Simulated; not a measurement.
# F3KMn, PBE: a self-consistent calculation at fixed positions

Program: an electronic-structure code (development build), plane waves with its own PAW datasets. The cell matches entry 4030699 of the Crystallography Open Database, at 0.990 times its volume per atom.

## Input

Lengths are in Å, energies in eV and positions fractional. Keys for the starting density, mixing and convergence are left out.

```yaml
crystal:
  lattice:
    - [4.169473, 0.0, 0.0]
    - [0.0, 4.169473, 0.0]
    - [0.0, 0.0, 4.169473]
  atoms:
    - { symbol: F, position: [0.5, 0.0, 0.0] }
    - { symbol: F, position: [0.0, 0.5, 0.0] }
    - { symbol: F, position: [0.0, 0.0, 0.5] }
    - { symbol: K, position: [0.5, 0.5, 0.5] }
    - { symbol: Mn, position: [0.0, 0.0, 0.0] }
kpoints:
  mp_grid: { grid: [4, 4, 4], shift: [0.5, 0.5, 0.5] }
magnetization:
  spin_polarized: false
scf:
  occupations: { method: fermi_dirac }
  lower_state_search: "off"
hamiltonian:
  pseudopotentials: { kind: paw }
  xc: pbe
basis:
  ecutwfc: 420
```

## Result

- Free energy: -7863.4576 eV per cell, -1572.6915 eV per atom (its zero depends on the PAW datasets)
- Energy extrapolated to zero smearing: -7863.3474 eV per cell
- Valence electrons: 45
- k-points at the start of the run: 4
- Spin: not polarised

Electrons near each atom are the smooth valence density's integral over a sphere (radii in Å: F 0.96, K 1.40, Mn 1.40). The spheres may overlap, only waves up to 11 Å⁻¹ are summed, and the values aren't ionic charges.

| Atom | Electrons |
|---|---|
| F 1 | 6.69 |
| F 2 | 6.69 |
| F 3 | 6.69 |
| K 4 | 7.82 |
| Mn 5 | 14.39 |

Long-wave Fourier components of the smooth valence density, as its integral over the cell times exp(-iG·r), in electrons:

| h k l | d, Å | Re | Im |
|---|---|---|---|
| 0 0 1 | 4.170 | 11.9 | 0.00 |
| 0 1 0 | 4.170 | 11.9 | 0.00 |
| 1 0 0 | 4.170 | 11.9 | 0.00 |
| 0 1 1 | 2.948 | 9.76 | 0.00 |
| 0 1 -1 | 2.948 | 9.76 | 0.00 |
| 1 0 1 | 2.948 | 9.76 | 0.00 |
| 1 0 -1 | 2.948 | 9.76 | 0.00 |
| 1 1 0 | 2.948 | 9.76 | 0.00 |
| 1 -1 0 | 2.948 | 9.76 | 0.00 |
| 1 1 1 | 2.407 | -9.25 | 0.00 |
| 1 1 -1 | 2.407 | -9.25 | 0.00 |
| 1 -1 1 | 2.407 | -9.25 | 0.00 |
| 1 -1 -1 | 2.407 | -9.25 | 0.00 |
| 0 0 2 | 2.085 | 23.5 | 0.00 |

This state isn't known to be the ground state.
